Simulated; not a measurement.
# TlF6Bi, a composed functional: a self-consistent calculation at fixed positions

Program: an electronic-structure code (development build), plane waves with its own PAW datasets. The cell is a known structure type with other elements put in, at an estimated volume. It was generated, and needn't be a real material.

## Input

Lengths are in Å, energies in eV and positions fractional. Keys for the starting density, mixing and convergence are left out.

```yaml
crystal:
  lattice:
    - [3.836014, 2.21472, 2.668279]
    - [-3.836014, 2.21472, 2.668279]
    - [0.0, -4.42945, 2.668279]
  atoms:
    - { symbol: Tl, position: [0.5, 0.5, 0.5] }
    - { symbol: F, position: [0.716, 0.789, 0.103] }
    - { symbol: F, position: [0.103, 0.716, 0.789] }
    - { symbol: F, position: [0.789, 0.103, 0.716] }
    - { symbol: F, position: [0.284, 0.211, 0.897] }
    - { symbol: F, position: [0.897, 0.284, 0.211] }
    - { symbol: F, position: [0.211, 0.897, 0.284] }
    - { symbol: Bi, position: [0.0, 0.0, 0.0] }
kpoints:
  mp_grid: { grid: [4, 4, 4], shift: [0.0, 0.0, 0.0] }
magnetization:
  spin_polarized: false
scf:
  occupations: { method: fermi_dirac }
  lower_state_search: "off"
hamiltonian:
  pseudopotentials: { kind: paw }
  xc: { exchange: { rpw86: 0.1, slater: 0.9 }, correlation: pbe }
basis:
  ecutwfc: 420
```

## Result

- Free energy: -27857.5245 eV per cell, -3482.1906 eV per atom (its zero depends on the PAW datasets)
- Energy extrapolated to zero smearing: -27857.5245 eV per cell
- Valence electrons: 70
- k-points at the start of the run: 14
- Spin: not polarised

Electrons near each atom are the smooth valence density's integral over a sphere (radii in Å: Tl 1.40, F 0.96, Bi 1.40). The spheres may overlap, only waves up to 11 Å⁻¹ are summed, and the values aren't ionic charges.

| Atom | Electrons |
|---|---|
| Tl 1 | 11.04 |
| F 2 | 6.72 |
| F 3 | 6.72 |
| F 4 | 6.72 |
| F 5 | 6.72 |
| F 6 | 6.72 |
| F 7 | 6.72 |
| Bi 8 | 14.32 |

Long-wave Fourier components of the smooth valence density, as its integral over the cell times exp(-iG·r), in electrons:

| h k l | d, Å | Re | Im |
|---|---|---|---|
| 0 0 1 | 5.112 | 12.0 | 0.00 |
| 0 1 0 | 5.112 | 12.0 | 0.00 |
| 1 0 0 | 5.112 | 12.0 | 0.00 |
| 0 1 -1 | 3.836 | 14.9 | 0.00 |
| 1 0 -1 | 3.836 | 14.9 | 0.00 |
| 1 -1 0 | 3.836 | 14.9 | 0.00 |
| 1 1 0 | 3.428 | 18.9 | 0.00 |
| 0 1 1 | 3.428 | 18.9 | 0.00 |
| 1 0 1 | 3.428 | 18.9 | 0.00 |
| 1 1 -1 | 3.068 | 7.57 | 0.00 |
| 1 -1 1 | 3.068 | 7.57 | 0.00 |
| 1 -1 -1 | 3.068 | 7.57 | 0.00 |
| 1 1 1 | 2.668 | -22.9 | 0.00 |
| 0 0 2 | 2.556 | -2.71 | 0.00 |

This state isn't known to be the ground state.
